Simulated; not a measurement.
# N2Be2, a composed functional: a self-consistent calculation at fixed positions

Program: an electronic-structure code (development build), plane waves with its own PAW datasets. The cell is a crystal's, with a point defect. It was generated, and needn't be a real material.

## Input

Lengths are in Å, energies in eV and positions fractional. Keys for the starting density, mixing and convergence are left out.

```yaml
crystal:
  lattice:
    - [1.455758, 2.515107, 0.007269]
    - [-1.435028, 2.503139, 0.007872]
    - [-0.001037, 0.01505, 4.963499]
  atoms:
    - { symbol: "N", position: [0.313159, 0.347354, 0.264616] }
    - { symbol: "N", position: [0.659968, 0.705337, 0.692887] }
    - { symbol: Be, position: [0.373238, 0.357605, 0.643027] }
    - { symbol: Be, position: [0.72774, 0.622908, 0.365716] }
kpoints:
  mp_grid: { grid: [7, 7, 4], shift: [0.0, 0.0, 0.0] }
magnetization:
  spin_polarized: false
scf:
  occupations: { method: tetrahedron }
  lower_state_search: "off"
hamiltonian:
  pseudopotentials: { kind: paw }
  xc: { exchange: { rpbe: 0.86, slater: 0.14 }, correlation: vwn5 }
basis:
  ecutwfc: 420
```

## Result

- Free energy: -970.0686 eV per cell, -242.5171 eV per atom (its zero depends on the PAW datasets)
- Valence electrons: 14
- k-points at the start of the run: 99
- Spin: not polarised

Electrons near each atom are the smooth valence density's integral over a sphere (radii in Å: N 1.02, Be 1.31). The spheres may overlap, only waves up to 11 Å⁻¹ are summed, and the values aren't ionic charges.

| Atom | Electrons |
|---|---|
| N 1 | 4.81 |
| N 2 | 5.01 |
| Be 3 | 3.76 |
| Be 4 | 3.98 |

Long-wave Fourier components of the smooth valence density, as its integral over the cell times exp(-iG·r), in electrons:

| h k l | d, Å | Re | Im |
|---|---|---|---|
| 0 0 1 | 4.963 | -3.52 | -0.19 |
| 1 0 0 | 2.514 | -2.93 | -0.02 |
| 1 1 0 | 2.509 | -3.68 | 0.27 |
| 0 1 0 | 2.496 | -2.88 | 0.44 |
| 0 0 2 | 2.482 | -5.09 | -1.40 |
| 1 0 1 | 2.245 | -3.26 | -1.06 |
| 1 1 1 | 2.245 | 4.42 | 0.29 |
| 1 0 -1 | 2.240 | 4.68 | -0.10 |
| 1 1 -1 | 2.234 | -2.68 | 0.58 |
| 0 1 1 | 2.233 | -3.37 | 0.14 |
| 0 1 -1 | 2.227 | 4.73 | -1.49 |
| 1 1 2 | 1.770 | 0.57 | 0.07 |
| 1 0 2 | 1.768 | 2.49 | 1.00 |
| 1 0 -2 | 1.764 | 0.01 | -0.13 |

This state isn't known to be the ground state.
